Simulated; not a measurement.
# Cu2F6K2, r2SCAN: a self-consistent calculation at fixed positions

Program: an electronic-structure code (development build), plane waves with its own PAW datasets. The cell is a known structure type with other elements put in, at an estimated volume. It was generated, and needn't be a real material.

## Input

Lengths are in Å, energies in eV and positions fractional. Keys for the starting density, mixing and convergence are left out.

```yaml
crystal:
  lattice:
    - [0.0, 4.15618796, 4.15618796]
    - [4.15618796, 0.0, 4.15618796]
    - [4.15618796, 4.15618796, 0.0]
  atoms:
    - { symbol: Cu, position: [0.0, 0.0, 0.0], spin: 1.0 }
    - { symbol: Cu, position: [0.5, 0.5, 0.5], spin: 1.0 }
    - { symbol: F, position: [0.75, 0.25, 0.25] }
    - { symbol: F, position: [0.25, 0.75, 0.75] }
    - { symbol: F, position: [0.25, 0.75, 0.25] }
    - { symbol: F, position: [0.75, 0.25, 0.75] }
    - { symbol: F, position: [0.25, 0.25, 0.75] }
    - { symbol: F, position: [0.75, 0.75, 0.25] }
    - { symbol: K, position: [0.25, 0.25, 0.25] }
    - { symbol: K, position: [0.75, 0.75, 0.75] }
kpoints:
  mp_grid: { grid: [4, 4, 4], shift: [0.0, 0.0, 0.0] }
magnetization:
  spin_polarized: true
scf:
  occupations: { method: fermi_dirac }
hamiltonian:
  pseudopotentials: { kind: paw }
  xc: r2scan
basis:
  ecutwfc: 500
```

## Result

- Free energy: -21211.9160 eV per cell, -2121.1916 eV per atom (its zero depends on the PAW datasets)
- Energy extrapolated to zero smearing: -21211.8765 eV per cell
- Valence electrons: 98
- k-points at the start of the run: 8
- Spin: collinear
- Total spin moment of the cell: about 2.0 μB

Electrons near each atom are the smooth valence density's integral over a sphere (radii in Å: Cu 1.40, F 0.96, K 1.40). The spheres may overlap, only waves up to 11 Å⁻¹ are summed, and the values aren't ionic charges. The spin moments are the program's own, from other spheres that don't overlap.

| Atom | Electrons | Spin moment, μB |
|---|---|---|
| Cu 1 | 18.30 | 0.77 |
| Cu 2 | 18.30 | 0.77 |
| F 3 | 6.71 | 0.08 |
| F 4 | 6.71 | 0.08 |
| F 5 | 6.71 | 0.08 |
| F 6 | 6.71 | 0.08 |
| F 7 | 6.71 | 0.08 |
| F 8 | 6.71 | 0.08 |
| K 9 | 7.82 | 0.00 |
| K 10 | 7.82 | 0.00 |

Long-wave Fourier components of the smooth valence density, as the integral over the cell of the density times exp(-iG·r), in electrons:

| h k l | d, Å | Re | Im |
|---|---|---|---|
| 0 1 1 | 4.156 | 31.9 | 0.00 |
| 1 0 1 | 4.156 | 31.9 | 0.00 |
| 1 1 0 | 4.156 | 31.9 | 0.00 |
| 0 1 -1 | 2.939 | 27.5 | 0.00 |
| 1 0 -1 | 2.939 | 27.5 | 0.00 |
| 1 1 2 | 2.939 | 27.5 | 0.00 |
| 1 2 1 | 2.939 | 27.5 | 0.00 |
| 1 -1 0 | 2.939 | 27.5 | 0.00 |
| 2 1 1 | 2.939 | 27.5 | 0.00 |
| 0 0 2 | 2.400 | -10.6 | 0.00 |
| 0 2 0 | 2.400 | -10.6 | 0.00 |
| 2 0 0 | 2.400 | -10.6 | 0.00 |
| 2 2 2 | 2.400 | -10.6 | 0.00 |
| 0 2 2 | 2.078 | 54.8 | 0.00 |

This state isn't known to be the ground state.
